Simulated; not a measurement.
# Hg2Br2S2, a composed functional: a self-consistent calculation at fixed positions

Program: an electronic-structure code (development build), plane waves with its own PAW datasets. The cell is a crystal's, with a point defect. It was generated, and needn't be a real material.

## Input

Lengths are in Å, energies in eV and positions fractional. Keys for the starting density, mixing and convergence are left out.

```yaml
crystal:
  lattice:
    - [6.367001, 0.0454, 0.030833]
    - [0.031117, 4.375827, -0.114544]
    - [-0.163706, -0.235328, 9.102534]
  atoms:
    - { symbol: Hg, position: [0.003827, 0.204372, 0.202134] }
    - { symbol: Br, position: [0.967139, 0.66012, 0.803345] }
    - { symbol: Hg, position: [0.745303, 0.22928, 0.01656] }
    - { symbol: Br, position: [0.296864, 0.748748, 0.97304] }
    - { symbol: S, position: [0.344121, 0.228029, 0.352093] }
    - { symbol: S, position: [0.626577, 0.725272, 0.630834] }
kpoints:
  mp_grid: { grid: [3, 4, 2], shift: [0.5, 0.0, 0.5] }
magnetization:
  spin_polarized: false
scf:
  occupations: { method: fermi_dirac, width: 0.1006 }
  lower_state_search: "off"
hamiltonian:
  pseudopotentials: { kind: paw }
  xc: { exchange: { slater: 0.48, rpw86: 0.52 }, correlation: pbe }
basis:
  ecutwfc: 420
```

## Result

- Free energy: -34586.0455 eV per cell, -5764.3409 eV per atom (its zero depends on the PAW datasets)
- Energy extrapolated to zero smearing: -34585.9006 eV per cell
- Valence electrons: 66
- k-points at the start of the run: 12
- Spin: not polarised

Electrons near each atom are the smooth valence density's integral over a sphere (radii in Å: Hg 1.40, Br 1.40, S 1.32). The spheres may overlap, only waves up to 11 Å⁻¹ are summed, and the values aren't ionic charges.

| Atom | Electrons |
|---|---|
| Hg 1 | 18.63 |
| Br 2 | 5.86 |
| Hg 3 | 18.57 |
| Br 4 | 5.90 |
| S 5 | 4.87 |
| S 6 | 4.76 |

Long-wave Fourier components of the smooth valence density, as the integral over the cell of the density times exp(-iG·r), in electrons:

| h k l | d, Å | Re | Im |
|---|---|---|---|
| 0 0 1 | 9.094 | 25.5 | -13.2 |
| 1 0 0 | 6.366 | 14.8 | 12.2 |
| 1 0 -1 | 5.246 | 12.5 | 23.8 |
| 1 0 1 | 5.185 | 4.13 | 0.36 |
| 0 0 2 | 4.547 | 1.80 | -8.11 |
| 0 1 0 | 4.371 | 3.98 | -22.3 |
| 0 1 -1 | 4.022 | 27.5 | -6.93 |
| 0 1 1 | 3.862 | -21.8 | -20.9 |
| 1 0 -2 | 3.722 | -24.1 | 16.6 |
| 1 0 2 | 3.678 | -6.62 | 5.32 |
| 1 1 0 | 3.626 | 13.9 | -11.2 |
| 1 -1 0 | 3.581 | -9.43 | 12.4 |
| 1 1 -1 | 3.428 | 31.7 | 4.58 |
| 1 -1 1 | 3.373 | -6.34 | 1.11 |

This state isn't known to be the ground state.
